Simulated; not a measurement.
# Rh4Ge4, a composed functional: a self-consistent calculation at fixed positions

Program: an electronic-structure code (development build), plane waves with its own PAW datasets. The cell is a slab in vacuum. It was generated, and needn't be a real material.

## Input

Lengths are in Å, energies in eV and positions fractional. Keys for the starting density, mixing and convergence are left out.

```yaml
crystal:
  lattice:
    - [3.41988, 0.0, 0.0]
    - [-0.019629, 6.504011, 0.0]
    - [0.0, 0.0, 18.015029]
  atoms:
    - { symbol: Rh, position: [0.274346, 0.199424, 0.044656] }
    - { symbol: Rh, position: [0.775132, 0.804203, 0.030252] }
    - { symbol: Rh, position: [0.742014, 0.703191, 0.191144] }
    - { symbol: Rh, position: [0.268867, 0.273638, 0.203897] }
    - { symbol: Ge, position: [0.291678, 0.563489, 0.098828] }
    - { symbol: Ge, position: [0.754301, 0.451291, 0.29568] }
    - { symbol: Ge, position: [0.753131, 0.084998, 0.141037] }
    - { symbol: Ge, position: [0.227346, 0.941542, 0.256108] }
kpoints:
  mp_grid: { grid: [5, 3, 1], shift: [0.0, 0.0, 0.0] }
magnetization:
  spin_polarized: false
scf:
  occupations: { method: fermi_dirac }
  lower_state_search: "off"
hamiltonian:
  pseudopotentials: { kind: paw }
  xc: { exchange: { slater: 0.84, pbe: 0.16 }, correlation: pbesol }
basis:
  ecutwfc: 420
```

## Result

- Free energy: -41872.3419 eV per cell, -5234.0427 eV per atom (its zero depends on the PAW datasets)
- Energy extrapolated to zero smearing: -41872.1944 eV per cell
- Valence electrons: 124
- k-points at the start of the run: 8
- Spin: not polarised

Electrons near each atom are the smooth valence density's integral over a sphere (radii in Å: Rh 1.40, Ge 1.40). The spheres may overlap, only waves up to 11 Å⁻¹ are summed, and the values aren't ionic charges.

| Atom | Electrons |
|---|---|
| Rh 1 | 16.03 |
| Rh 2 | 15.92 |
| Rh 3 | 16.36 |
| Rh 4 | 16.48 |
| Ge 5 | 12.99 |
| Ge 6 | 12.69 |
| Ge 7 | 13.24 |
| Ge 8 | 12.88 |

Long-wave Fourier components of the smooth valence density, as its integral over the cell times exp(-iG·r), in electrons:

| h k l | d, Å | Re | Im |
|---|---|---|---|
| 0 0 1 | 18.015 | 58.9 | -85.3 |
| 0 0 2 | 9.008 | -19.5 | -51.6 |
| 0 1 0 | 6.504 | 2.12 | -1.41 |
| 0 1 1 | 6.117 | 4.27 | 4.08 |
| 0 1 -1 | 6.117 | 11.0 | -0.10 |
| 0 0 3 | 6.005 | -6.10 | -0.26 |
| 0 1 2 | 5.273 | 5.26 | -1.06 |
| 0 1 -2 | 5.273 | 6.57 | 9.60 |
| 0 0 4 | 4.504 | 18.9 | -10.6 |
| 0 1 3 | 4.412 | -1.27 | 2.89 |
| 0 1 -3 | 4.412 | -1.07 | 2.18 |
| 0 1 4 | 3.703 | 7.77 | 9.57 |
| 0 1 -4 | 3.703 | 9.39 | -1.98 |
| 0 0 5 | 3.603 | 6.81 | -22.4 |

This state isn't known to be the ground state.
